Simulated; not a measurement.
# Ag2Ho2, PBE +U: a self-consistent calculation at fixed positions

Program: an electronic-structure code (development build), plane waves with its own PAW datasets. The cell matches entry 1509379 of the Crystallography Open Database, at 1.023 times its volume per atom.

## Input

Lengths are in Å, energies in eV and positions fractional. Keys for the starting density, mixing and convergence are left out.

```yaml
crystal:
  lattice:
    - [3.61286165, 0.0, 3.61286165]
    - [0.0, 3.61286165, 0.0]
    - [3.61286165, 0.0, -3.61286165]
  atoms:
    - { symbol: Ag, position: [0.0, 0.0, 0.0] }
    - { symbol: Ag, position: [0.5, 0.0, 0.5] }
    - { symbol: Ho, position: [0.0, 0.5, 0.5], spin: 4.0 }
    - { symbol: Ho, position: [0.5, 0.5, 0.0], spin: -4.0 }
kpoints:
  mp_grid: { grid: [4, 5, 4], shift: [0.0, 0.0, 0.0] }
magnetization:
  spin_polarized: true
scf:
  occupations: { method: fermi_dirac }
hamiltonian:
  pseudopotentials: { kind: paw }
  xc: pbe
  hubbard:
    projectors: all-electron-ortho-atomic
    sites: [{ species: Ho, l: f, u_eff: 6.48 }]
basis:
  ecutwfc: 420
```

## Result

- Free energy: -37819.7339 eV per cell, -9454.9335 eV per atom (its zero depends on the PAW datasets)
- Energy extrapolated to zero smearing: -37819.6904 eV per cell
- Valence electrons: 80
- k-points at the start of the run: 42 (the crystal's symmetry wasn't imposed)
- Spin: collinear
- Total spin moment of the cell: about 0.0 μB

Electrons near each atom are the smooth valence density's integral over a sphere (radii in Å: Ag 1.40, Ho 1.40). The spheres may overlap, only waves up to 11 Å⁻¹ are summed, and the values aren't ionic charges. The spin moments are the program's own, from other spheres that don't overlap.

| Atom | Electrons | Spin moment, μB |
|---|---|---|
| Ag 1 | 18.15 | 0.00 |
| Ag 2 | 18.15 | 0.00 |
| Ho 3 | 18.70 | 4.11 |
| Ho 4 | 18.70 | -4.11 |

Long-wave Fourier components of the smooth valence density, as its integral over the cell times exp(-iG·r), in electrons:

| h k l | d, Å | Re | Im |
|---|---|---|---|
| 1 0 -1 | 3.613 | -1.46 | 0.00 |
| 0 1 0 | 3.613 | -1.47 | 0.00 |
| 1 0 1 | 3.613 | -1.46 | 0.00 |
| 0 0 2 | 2.555 | 45.6 | 0.00 |
| 1 1 1 | 2.555 | 45.6 | 0.00 |
| 1 1 -1 | 2.555 | 45.6 | 0.00 |
| 1 -1 1 | 2.555 | 45.6 | 0.00 |
| 1 -1 -1 | 2.555 | 45.6 | 0.00 |
| 2 0 0 | 2.555 | 45.6 | 0.00 |
| 0 1 2 | 2.086 | -2.10 | 0.00 |
| 0 1 -2 | 2.086 | -2.10 | 0.00 |
| 2 1 0 | 2.086 | -2.09 | 0.00 |
| 2 -1 0 | 2.086 | -2.09 | 0.00 |
| 2 0 -2 | 1.806 | 30.4 | 0.00 |

A later search on this cell and these settings reached a lower state, so the state above isn't the ground state. An open f shell has many self-consistent states, and a run often ends in a higher one.
